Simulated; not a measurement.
# W, a composed functional: a self-consistent calculation at fixed positions

Program: an electronic-structure code (development build), plane waves with its own PAW datasets. The system is an isolated atom, molecule or cluster in a periodic box.

## Input

Lengths are in Å, energies in eV and positions fractional. Keys for the starting density, mixing and convergence are left out.

```yaml
crystal:
  lattice:
    - [8.279831, 0.0, 0.0]
    - [0.0, 8.412013, 0.0]
    - [0.0, 0.0, 8.865736]
  atoms:
    - { symbol: W, position: [0.242965, 0.378284, 0.484383] }
kpoints:
  mp_grid: { grid: [1, 1, 1], shift: [0.0, 0.0, 0.0] }
magnetization:
  spin_polarized: false
scf:
  occupations: { method: fermi_dirac }
  lower_state_search: "off"
hamiltonian:
  pseudopotentials: { kind: paw }
  xc: { exchange: r2scan, correlation: pbe }
basis:
  ecutwfc: 500
```

## Result

- Free energy: -10382.6325 eV per cell, -10382.6325 eV per atom (its zero depends on the PAW datasets)
- Energy extrapolated to zero smearing: -10382.2960 eV per cell
- Valence electrons: 14
- k-points at the start of the run: 1
- Spin: not polarised

Electrons near each atom are the smooth valence density's integral over a sphere (radii in Å: W 1.40). The spheres may overlap, only waves up to 11 Å⁻¹ are summed, and the values aren't ionic charges.

| Atom | Electrons |
|---|---|
| W 1 | 11.76 |

Long-wave Fourier components of the smooth valence density, as its integral over the cell times exp(-iG·r), in electrons:

| h k l | d, Å | Re | Im |
|---|---|---|---|
| 0 0 1 | 8.866 | -12.7 | -1.25 |
| 0 1 0 | 8.412 | -9.12 | -8.74 |
| 1 0 0 | 8.280 | 0.56 | -12.6 |
| 0 1 1 | 6.102 | 7.54 | 8.81 |
| 0 1 -1 | 6.102 | 9.11 | 7.17 |
| 1 0 1 | 6.051 | -1.64 | 11.4 |
| 1 0 -1 | 6.051 | 0.62 | 11.5 |
| 1 1 0 | 5.901 | -8.29 | 7.91 |
| 1 -1 0 | 5.901 | 7.56 | 8.61 |
| 1 1 1 | 4.912 | 8.33 | -6.51 |
| 1 1 -1 | 4.912 | 6.90 | -8.01 |
| 1 -1 1 | 4.912 | -6.17 | -8.59 |
| 1 -1 -1 | 4.912 | -7.72 | -7.22 |
| 0 0 2 | 4.433 | 9.81 | 1.95 |

A later search on this cell and these settings reached a state 1073 meV per atom lower, so the state above isn't the ground state.
